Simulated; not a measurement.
# AgHo, a composed functional: a self-consistent calculation at fixed positions

Program: an electronic-structure code (development build), plane waves with its own PAW datasets. The cell is a known structure type with other elements put in, then strained and with its atoms displaced. It was generated, and needn't be a real material.

## Input

Lengths are in Å, energies in eV and positions fractional. Keys for the starting density, mixing and convergence are left out.

```yaml
crystal:
  lattice:
    - [3.558574, 0.00959, -0.00178]
    - [0.00959, 3.543507, -0.005359]
    - [-0.00178, -0.005359, 3.547469]
  atoms:
    - { symbol: Ag, position: [0.966647, 0.967289, 0.036618] }
    - { symbol: Ho, position: [0.426105, 0.506879, 0.464305] }
kpoints:
  mp_grid: { grid: [5, 5, 5], shift: [0.5, 0.0, 0.5] }
magnetization:
  spin_polarized: false
scf:
  occupations: { method: cold, width: 0.0306 }
  lower_state_search: "off"
hamiltonian:
  pseudopotentials: { kind: paw }
  xc:
    exchange: { pbe: { weight: 1.0, kappa: 0.53, mu: 0.2692 } }
    correlation: lyp
basis:
  ecutwfc: 420
```

## Result

- Free energy: -18967.9279 eV per cell, -9483.9640 eV per atom (its zero depends on the PAW datasets)
- Energy extrapolated to zero smearing: -18967.9283 eV per cell
- Valence electrons: 40
- k-points at the start of the run: 63
- Spin: not polarised

Electrons near each atom are the smooth valence density's integral over a sphere (radii in Å: Ag 1.40, Ho 1.40). The spheres may overlap, only waves up to 11 Å⁻¹ are summed, and the values aren't ionic charges.

| Atom | Electrons |
|---|---|
| Ag 1 | 18.24 |
| Ho 2 | 19.06 |

Long-wave Fourier components of the smooth valence density, as its integral over the cell times exp(-iG·r), in electrons:

| h k l | d, Å | Re | Im |
|---|---|---|---|
| 1 0 0 | 3.558 | 0.34 | -3.82 |
| 0 0 1 | 3.547 | -0.95 | -6.58 |
| 0 1 0 | 3.543 | -1.24 | 3.53 |
| 1 1 0 | 2.518 | 20.8 | 9.25 |
| 1 0 -1 | 2.514 | 21.4 | 7.45 |
| 1 0 1 | 2.511 | 20.0 | 7.32 |
| 0 1 -1 | 2.511 | 21.3 | 1.44 |
| 1 -1 0 | 2.504 | 21.2 | 5.80 |
| 0 1 1 | 2.503 | 22.5 | 1.87 |
| 1 1 -1 | 2.056 | -2.77 | 3.24 |
| 1 1 1 | 2.050 | 0.58 | -4.31 |
| 1 -1 1 | 2.047 | 1.03 | -8.44 |
| 1 -1 -1 | 2.044 | -1.08 | -0.75 |
| 2 0 0 | 1.779 | 11.2 | 9.25 |

This state isn't known to be the ground state.
